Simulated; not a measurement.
# Cu2F6K2, PBE +U: a self-consistent calculation at fixed positions

Program: an electronic-structure code (development build), plane waves with its own PAW datasets. The cell is a known structure type with other elements put in, at an estimated volume. It was generated, and needn't be a real material.

## Input

Lengths are in Å, energies in eV and positions fractional. Keys for the starting density, mixing and convergence are left out.

```yaml
crystal:
  lattice:
    - [0.0, 4.14419906, 4.14419906]
    - [4.14419906, 0.0, 4.14419906]
    - [4.14419906, 4.14419906, 0.0]
  atoms:
    - { symbol: Cu, position: [0.0, 0.0, 0.0], spin: 1.0 }
    - { symbol: Cu, position: [0.5, 0.5, 0.5], spin: -1.0 }
    - { symbol: F, position: [0.75, 0.25, 0.25] }
    - { symbol: F, position: [0.25, 0.75, 0.75] }
    - { symbol: F, position: [0.25, 0.75, 0.25] }
    - { symbol: F, position: [0.75, 0.25, 0.75] }
    - { symbol: F, position: [0.25, 0.25, 0.75] }
    - { symbol: F, position: [0.75, 0.75, 0.25] }
    - { symbol: K, position: [0.25, 0.25, 0.25] }
    - { symbol: K, position: [0.75, 0.75, 0.75] }
kpoints:
  mp_grid: { grid: [4, 4, 4], shift: [0.0, 0.0, 0.0] }
magnetization:
  spin_polarized: true
scf:
  occupations: { method: gaussian, width: 0.0546 }
hamiltonian:
  pseudopotentials: { kind: paw }
  xc: pbe
  hubbard:
    projectors: all-electron-ortho-atomic
    sites: [{ species: Cu, l: d, u_eff: 3.76 }]
basis:
  ecutwfc: 420
```

## Result

- Free energy: -21178.6553 eV per cell, -2117.8655 eV per atom (its zero depends on the PAW datasets)
- Energy extrapolated to zero smearing: -21178.6553 eV per cell
- Valence electrons: 98
- k-points at the start of the run: 36 (the crystal's symmetry wasn't imposed)
- Spin: collinear
- Total spin moment of the cell: about 0.0 μB

Electrons near each atom are the smooth valence density's integral over a sphere (radii in Å: Cu 1.40, F 0.96, K 1.40). The spheres may overlap, only waves up to 11 Å⁻¹ are summed, and the values aren't ionic charges. The spin moments are the program's own, from other spheres that don't overlap.

| Atom | Electrons | Spin moment, μB |
|---|---|---|
| Cu 1 | 18.36 | 0.72 |
| Cu 2 | 18.36 | -0.72 |
| F 3 | 6.69 | -0.06 |
| F 4 | 6.69 | -0.06 |
| F 5 | 6.69 | 0.00 |
| F 6 | 6.69 | 0.00 |
| F 7 | 6.69 | 0.06 |
| F 8 | 6.69 | 0.06 |
| K 9 | 7.83 | 0.00 |
| K 10 | 7.83 | 0.00 |

Long-wave Fourier components of the smooth valence density, as the integral over the cell of the density times exp(-iG·r), in electrons:

| h k l | d, Å | Re | Im |
|---|---|---|---|
| 0 1 1 | 4.144 | 31.8 | 0.00 |
| 1 0 1 | 4.144 | 31.8 | 0.00 |
| 1 1 0 | 4.144 | 31.8 | 0.00 |
| 0 1 -1 | 2.930 | 27.4 | 0.00 |
| 1 0 -1 | 2.930 | 27.4 | 0.00 |
| 1 1 2 | 2.930 | 27.4 | 0.00 |
| 1 -1 0 | 2.930 | 27.4 | 0.00 |
| 1 2 1 | 2.930 | 27.4 | 0.00 |
| 2 1 1 | 2.930 | 27.4 | 0.00 |
| 0 1 2 | 2.499 | -0.08 | 0.00 |
| 0 2 1 | 2.499 | -0.08 | 0.00 |
| 1 1 -1 | 2.499 | 0.08 | 0.00 |
| 1 2 0 | 2.499 | 0.08 | 0.00 |
| 1 2 2 | 2.499 | -0.08 | 0.00 |

This state isn't known to be the ground state.
